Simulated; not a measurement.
# Pr2Se2, PBE +U: a self-consistent calculation at fixed positions

Program: an electronic-structure code (development build), plane waves with its own PAW datasets. The cell is a known structure type with other elements put in, then strained and with its atoms displaced. It was generated, and needn't be a real material.

## Input

Lengths are in Å, energies in eV and positions fractional. Keys for the starting density, mixing and convergence are left out.

```yaml
crystal:
  lattice:
    - [2.10346, 3.598832, 0.025478]
    - [-2.143354, 3.621865, -0.040154]
    - [0.127534, -2.421647, 7.347909]
  atoms:
    - { symbol: Pr, position: [0.404911, 0.551229, 0.485205], spin: 2.0 }
    - { symbol: Pr, position: [0.09667, 0.93282, 0.9951], spin: 2.0 }
    - { symbol: Se, position: [0.230302, 0.181473, 0.728077] }
    - { symbol: Se, position: [0.756739, 0.769299, 0.286172] }
kpoints:
  mp_grid: { grid: [5, 5, 3], shift: [0.0, 0.0, 0.5] }
magnetization:
  spin_polarized: true
scf:
  occupations: { method: fermi_dirac }
hamiltonian:
  pseudopotentials: { kind: paw }
  xc: pbe
  hubbard:
    sites: [{ species: Pr, l: f, u_eff: 5.6 }]
    projectors: all-electron-ortho-atomic
basis:
  ecutwfc: 420
```

## Result

- Free energy: -24812.1902 eV per cell, -6203.0476 eV per atom (its zero depends on the PAW datasets)
- Energy extrapolated to zero smearing: -24812.1534 eV per cell
- Valence electrons: 58
- k-points at the start of the run: 38
- Spin: collinear
- Total spin moment of the cell: about 4.3 μB

Electrons near each atom are the smooth valence density's integral over a sphere (radii in Å: Pr 1.40, Se 1.40). The spheres may overlap, only waves up to 11 Å⁻¹ are summed, and the values aren't ionic charges. The spin moments are the program's own, from other spheres that don't overlap.

| Atom | Electrons | Spin moment, μB |
|---|---|---|
| Pr 1 | 10.53 | 1.96 |
| Pr 2 | 10.34 | 2.04 |
| Se 3 | 15.20 | -0.02 |
| Se 4 | 15.24 | -0.02 |

Long-wave Fourier components of the smooth valence density, as the integral over the cell of the density times exp(-iG·r), in electrons:

| h k l | d, Å | Re | Im |
|---|---|---|---|
| 0 0 1 | 7.340 | -5.38 | -0.44 |
| 0 0 2 | 3.670 | -8.68 | 3.82 |
| 0 1 0 | 3.610 | 6.26 | 6.13 |
| 1 0 0 | 3.608 | 1.92 | -7.91 |
| 1 1 -1 | 3.565 | -4.26 | -3.75 |
| 0 1 -1 | 3.518 | -10.9 | -4.95 |
| 1 0 -1 | 3.433 | -12.4 | -2.73 |
| 1 1 0 | 3.427 | -8.90 | -3.72 |
| 1 0 1 | 3.073 | 30.6 | 0.47 |
| 1 1 -2 | 3.024 | 32.1 | 5.32 |
| 0 1 1 | 3.018 | 30.0 | 3.32 |
| 0 1 -2 | 2.863 | 2.13 | 4.86 |
| 1 1 1 | 2.787 | 10.9 | -0.97 |
| 1 0 -2 | 2.773 | 5.02 | -4.38 |

This state isn't known to be the ground state. An open f shell has many self-consistent states, and a run often ends in a higher one.
